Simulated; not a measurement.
# Co2Sb2S2, a composed functional: a self-consistent calculation at fixed positions

Program: an electronic-structure code (development build), plane waves with its own PAW datasets. The cell is disordered. It was generated, and needn't be a real material.

## Input

Lengths are in Å, energies in eV and positions fractional. Keys for the starting density, mixing and convergence are left out.

```yaml
crystal:
  lattice:
    - [4.582065, 0.161937, 0.434169]
    - [0.568784, 4.8746, -0.266333]
    - [-0.585759, 0.315413, 4.672756]
  atoms:
    - { symbol: Co, position: [0.328027, 0.563476, 0.628991] }
    - { symbol: Co, position: [0.076394, 0.121646, 0.565455] }
    - { symbol: Sb, position: [0.08962, 0.793609, 0.100196] }
    - { symbol: Sb, position: [0.59226, 0.386313, 0.139846] }
    - { symbol: S, position: [0.560191, 0.924516, 0.897298] }
    - { symbol: S, position: [0.802852, 0.68683, 0.524276] }
kpoints:
  mp_grid: { grid: [4, 4, 4], shift: [0.5, 0.0, 0.5] }
magnetization:
  spin_polarized: false
scf:
  occupations: { method: fermi_dirac }
  lower_state_search: "off"
hamiltonian:
  pseudopotentials: { kind: paw }
  xc: { exchange: { rpw86: 0.72, rpbe: 0.28 }, correlation: lyp }
basis:
  ecutwfc: 420
```

## Result

- Free energy: -25155.1807 eV per cell, -4192.5301 eV per atom (its zero depends on the PAW datasets)
- Energy extrapolated to zero smearing: -25155.0621 eV per cell
- Valence electrons: 76
- k-points at the start of the run: 32
- Spin: not polarised

Electrons near each atom are the smooth valence density's integral over a sphere (radii in Å: Co 1.39, Sb 1.40, S 1.32). The spheres may overlap, only waves up to 11 Å⁻¹ are summed, and the values aren't ionic charges.

| Atom | Electrons |
|---|---|
| Co 1 | 16.70 |
| Co 2 | 16.27 |
| Sb 3 | 13.27 |
| Sb 4 | 13.19 |
| S 5 | 5.58 |
| S 6 | 5.55 |

Long-wave Fourier components of the smooth valence density, as its integral over the cell times exp(-iG·r), in electrons:

| h k l | d, Å | Re | Im |
|---|---|---|---|
| 0 1 0 | 4.863 | -6.54 | 5.05 |
| 0 0 1 | 4.718 | -7.82 | 4.03 |
| 1 0 0 | 4.555 | 3.70 | -14.2 |
| 1 1 0 | 3.595 | 25.8 | 3.29 |
| 0 1 1 | 3.390 | -0.24 | 7.20 |
| 0 1 -1 | 3.382 | 1.23 | 6.22 |
| 1 0 -1 | 3.324 | -19.1 | 11.0 |
| 1 0 1 | 3.232 | 2.63 | 10.9 |
| 1 -1 0 | 3.107 | 13.6 | -0.85 |
| 1 1 -1 | 2.888 | -2.62 | 14.3 |
| 1 1 1 | 2.832 | 4.01 | 7.12 |
| 1 -1 -1 | 2.620 | 6.59 | -23.6 |
| 1 -1 1 | 2.571 | -34.2 | -14.9 |
| 0 2 0 | 2.432 | 2.98 | -7.95 |

This state isn't known to be the ground state.
